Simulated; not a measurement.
# Sb2Si2Ba2, LDA: a self-consistent calculation at fixed positions

Program: an electronic-structure code (development build), plane waves with its own PAW datasets. The cell is a known structure type with other elements put in, at an estimated volume. It was generated, and needn't be a real material.

## Input

Lengths are in Å, energies in eV and positions fractional. Keys for the starting density, mixing and convergence are left out.

```yaml
crystal:
  lattice:
    - [4.070253, 0.0, 0.0]
    - [0.0, 4.070253, 0.0]
    - [0.0, 0.0, 9.210423]
  atoms:
    - { symbol: Sb, position: [0.25, 0.25, 0.6117] }
    - { symbol: Sb, position: [0.75, 0.75, 0.3883] }
    - { symbol: Si, position: [0.75, 0.25, 0.0] }
    - { symbol: Si, position: [0.25, 0.75, 0.0] }
    - { symbol: Ba, position: [0.25, 0.25, 0.2558] }
    - { symbol: Ba, position: [0.75, 0.75, 0.7442] }
kpoints:
  mp_grid: { grid: [5, 5, 2], shift: [0.5, 0.5, 0.5] }
magnetization:
  spin_polarized: false
scf:
  occupations: { method: cold, width: 0.0287 }
  lower_state_search: "off"
hamiltonian:
  pseudopotentials: { kind: paw }
  xc: lda
basis:
  ecutwfc: 420
```

## Result

- Free energy: -25446.6345 eV per cell, -4241.1057 eV per atom (its zero depends on the PAW datasets)
- Energy extrapolated to zero smearing: -25446.6342 eV per cell
- Valence electrons: 58
- k-points at the start of the run: 6
- Spin: not polarised

Electrons near each atom are the smooth valence density's integral over a sphere (radii in Å: Sb 1.40, Si 1.40, Ba 1.40). The spheres may overlap, only waves up to 11 Å⁻¹ are summed, and the values aren't ionic charges.

| Atom | Electrons |
|---|---|
| Sb 1 | 13.17 |
| Sb 2 | 13.17 |
| Si 3 | 3.03 |
| Si 4 | 3.03 |
| Ba 5 | 7.60 |
| Ba 6 | 7.60 |

Long-wave Fourier components of the smooth valence density, as its integral over the cell times exp(-iG·r), in electrons:

| h k l | d, Å | Re | Im |
|---|---|---|---|
| 0 0 1 | 9.210 | -15.1 | 0.00 |
| 0 0 2 | 4.605 | -3.59 | 0.00 |
| 0 1 1 | 3.723 | 3.82 | 0.00 |
| 0 1 -1 | 3.723 | -3.82 | 0.00 |
| 1 0 1 | 3.723 | 3.82 | 0.00 |
| 1 0 -1 | 3.723 | -3.82 | 0.00 |
| 0 0 3 | 3.070 | 12.2 | 0.00 |
| 0 1 2 | 3.050 | -17.2 | 0.00 |
| 0 1 -2 | 3.050 | 17.2 | 0.00 |
| 1 0 2 | 3.050 | -17.2 | 0.00 |
| 1 0 -2 | 3.050 | 17.2 | 0.00 |
| 1 1 0 | 2.878 | -21.7 | 0.00 |
| 1 -1 0 | 2.878 | 21.7 | 0.00 |
| 1 1 1 | 2.747 | 14.2 | 0.00 |

This state isn't known to be the ground state.
